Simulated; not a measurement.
# ScCo, r2SCAN: a self-consistent calculation at fixed positions

Program: an electronic-structure code (development build), plane waves with its own PAW datasets. The system is an isolated atom, molecule or cluster in a periodic box.

## Input

Lengths are in Å, energies in eV and positions fractional. Keys for the starting density, mixing and convergence are left out.

```yaml
crystal:
  lattice:
    - [11.128188, 0.0, 0.0]
    - [0.0, 10.456902, 0.0]
    - [0.0, 0.0, 8.509521]
  atoms:
    - { symbol: Sc, position: [0.634514991, 0.590545725, 0.472323624], spin: 1.0 }
    - { symbol: Co, position: [0.365485009, 0.409454275, 0.527676376], spin: 3.0 }
kpoints:
  mp_grid: { grid: [1, 1, 1], shift: [0.0, 0.0, 0.0] }
magnetization:
  spin_polarized: true
scf:
  occupations: { method: gaussian, width: 0.1241 }
hamiltonian:
  pseudopotentials: { kind: paw }
  xc: r2scan
basis:
  ecutwfc: 500
```

## Result

- Free energy: -7264.2938 eV per cell, -3632.1469 eV per atom (its zero depends on the PAW datasets)
- Energy extrapolated to zero smearing: -7264.2927 eV per cell
- Valence electrons: 28
- k-points at the start of the run: 1
- Spin: collinear
- Total spin moment of the cell: about 4.0 μB

Electrons near each atom are the smooth valence density's integral over a sphere (radii in Å: Sc 1.40, Co 1.39). The spheres may overlap, only waves up to 11 Å⁻¹ are summed, and the values aren't ionic charges. The spin moments are the program's own, from other spheres that don't overlap.

| Atom | Electrons | Spin moment, μB |
|---|---|---|
| Sc 1 | 9.26 | 1.08 |
| Co 2 | 15.80 | 2.40 |

Long-wave Fourier components of the smooth valence density, as its integral over the cell times exp(-iG·r), in electrons:

| h k l | d, Å | Re | Im |
|---|---|---|---|
| 1 0 0 | 11.128 | -18.0 | -4.88 |
| 0 1 0 | 10.457 | -22.6 | -3.52 |
| 0 0 1 | 8.509 | -25.7 | 1.14 |
| 1 1 0 | 7.620 | 4.24 | 6.51 |
| 1 -1 0 | 7.620 | 24.8 | 1.78 |
| 1 0 1 | 6.760 | 19.8 | 4.08 |
| 1 0 -1 | 6.760 | 13.4 | 5.60 |
| 0 1 1 | 6.600 | 23.2 | 2.53 |
| 0 1 -1 | 6.600 | 18.6 | 4.45 |
| 1 1 1 | 5.677 | -8.06 | -6.21 |
| 1 1 -1 | 5.677 | 0.20 | -6.60 |
| 1 -1 1 | 5.677 | -24.1 | -0.67 |
| 1 -1 -1 | 5.677 | -21.9 | -2.86 |
| 2 0 0 | 5.564 | -2.69 | 6.54 |

A later search on this cell and these settings reached a state 3.0 meV per atom lower, so the state above isn't the ground state.
